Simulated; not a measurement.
# F4Sn2Ag2, BLYP: a self-consistent calculation at fixed positions

Program: an electronic-structure code (development build), plane waves with its own PAW datasets. The cell is a known structure type with other elements put in, at an estimated volume. It was generated, and needn't be a real material.

## Input

Lengths are in Å, energies in eV and positions fractional. Keys for the starting density, mixing and convergence are left out.

```yaml
crystal:
  lattice:
    - [1.707223, 2.956994, 0.0]
    - [-1.707223, 2.956994, 0.0]
    - [0.0, 0.0, 12.926627]
  atoms:
    - { symbol: F, position: [0.3333, 0.3334, 0.0851] }
    - { symbol: F, position: [0.6666, 0.6667, 0.5851] }
    - { symbol: F, position: [0.3333, 0.3334, 0.4149] }
    - { symbol: F, position: [0.6667, 0.6667, 0.9149] }
    - { symbol: Sn, position: [0.0, 0.0, 0.0] }
    - { symbol: Sn, position: [0.0, 0.0, 0.5] }
    - { symbol: Ag, position: [0.3333, 0.3334, 0.25] }
    - { symbol: Ag, position: [0.6666, 0.6667, 0.75] }
kpoints:
  mp_grid: { grid: [6, 6, 2], shift: [0.0, 0.0, 0.0] }
magnetization:
  spin_polarized: false
scf:
  occupations: { method: fermi_dirac, width: 0.0277 }
  lower_state_search: "off"
hamiltonian:
  pseudopotentials: { kind: paw }
  xc: blyp
basis:
  ecutwfc: 420
```

## Result

- Free energy: -30531.0172 eV per cell, -3816.3771 eV per atom (its zero depends on the PAW datasets)
- Energy extrapolated to zero smearing: -30531.0132 eV per cell
- Valence electrons: 94
- k-points at the start of the run: 40
- Spin: not polarised

Electrons near each atom are the smooth valence density's integral over a sphere (radii in Å: F 0.96, Sn 1.40, Ag 1.40). The spheres may overlap, only waves up to 11 Å⁻¹ are summed, and the values aren't ionic charges.

| Atom | Electrons |
|---|---|
| F 1 | 6.78 |
| F 2 | 6.78 |
| F 3 | 6.78 |
| F 4 | 6.78 |
| Sn 5 | 12.28 |
| Sn 6 | 12.28 |
| Ag 7 | 18.01 |
| Ag 8 | 18.01 |

Long-wave Fourier components of the smooth valence density, as its integral over the cell times exp(-iG·r), in electrons:

| h k l | d, Å | Re | Im |
|---|---|---|---|
| 0 0 2 | 6.463 | 2.20 | 0.00 |
| 0 0 4 | 3.232 | 31.9 | 0.00 |
| 0 1 0 | 2.957 | -7.19 | 0.01 |
| 1 0 0 | 2.957 | -7.18 | -0.01 |
| 1 1 0 | 2.957 | -7.18 | 0.00 |
| 0 1 1 | 2.882 | -30.7 | 0.01 |
| 0 1 -1 | 2.882 | 30.7 | -0.01 |
| 1 0 1 | 2.882 | -30.7 | -0.01 |
| 1 0 -1 | 2.882 | 30.7 | 0.01 |
| 1 1 1 | 2.882 | 30.7 | 0.00 |
| 1 1 -1 | 2.882 | -30.7 | 0.00 |
| 0 1 2 | 2.689 | 21.5 | 0.00 |
| 0 1 -2 | 2.689 | 21.5 | 0.00 |
| 1 0 2 | 2.689 | 21.5 | 0.01 |

This state isn't known to be the ground state.
